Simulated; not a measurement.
# IrTi, a composed functional: a self-consistent calculation at fixed positions

Program: an electronic-structure code (development build), plane waves with its own PAW datasets. The cell is a known structure type with other elements put in, at an estimated volume. It was generated, and needn't be a real material.

## Input

Lengths are in Å, energies in eV and positions fractional. Keys for the starting density, mixing and convergence are left out.

```yaml
crystal:
  lattice:
    - [1.418306, 2.456575, 0.0]
    - [-1.418306, 2.456575, 0.0]
    - [0.0, 0.0, 4.253379]
  atoms:
    - { symbol: Ir, position: [0.3333, 0.3334, 0.5] }
    - { symbol: Ti, position: [0.0, 0.0, 0.0] }
kpoints:
  mp_grid: { grid: [7, 7, 4], shift: [0.0, 0.0, 0.0] }
magnetization:
  spin_polarized: false
scf:
  occupations: { method: gaussian, width: 0.0652 }
  lower_state_search: "off"
hamiltonian:
  pseudopotentials: { kind: paw }
  xc: { exchange: r2scan, correlation: pbe }
basis:
  ecutwfc: 500
```

## Result

- Free energy: -14451.7953 eV per cell, -7225.8977 eV per atom (its zero depends on the PAW datasets)
- Energy extrapolated to zero smearing: -14451.7927 eV per cell
- Valence electrons: 29
- k-points at the start of the run: 48
- Spin: not polarised

Electrons near each atom are the smooth valence density's integral over a sphere (radii in Å: Ir 1.40, Ti 1.40). The spheres may overlap, only waves up to 11 Å⁻¹ are summed, and the values aren't ionic charges.

| Atom | Electrons |
|---|---|
| Ir 1 | 16.17 |
| Ti 2 | 11.24 |

Long-wave Fourier components of the smooth valence density, as the integral over the cell of the density times exp(-iG·r), in electrons:

| h k l | d, Å | Re | Im |
|---|---|---|---|
| 0 0 1 | 4.253 | -3.75 | 0.00 |
| 0 1 0 | 2.457 | 2.11 | -6.93 |
| 1 1 0 | 2.457 | 2.11 | 6.93 |
| 1 0 0 | 2.457 | 2.11 | -6.93 |
| 0 1 1 | 2.127 | 8.35 | 5.41 |
| 0 1 -1 | 2.127 | 8.35 | 5.41 |
| 1 1 1 | 2.127 | 8.34 | -5.41 |
| 1 1 -1 | 2.127 | 8.34 | -5.41 |
| 1 0 1 | 2.127 | 8.34 | 5.41 |
| 1 0 -1 | 2.127 | 8.34 | 5.41 |
| 0 0 2 | 2.127 | 11.3 | 0.00 |
| 0 1 2 | 1.608 | 1.75 | -3.04 |
| 0 1 -2 | 1.608 | 1.75 | -3.04 |
| 1 1 2 | 1.608 | 1.75 | 3.04 |

This state isn't known to be the ground state.
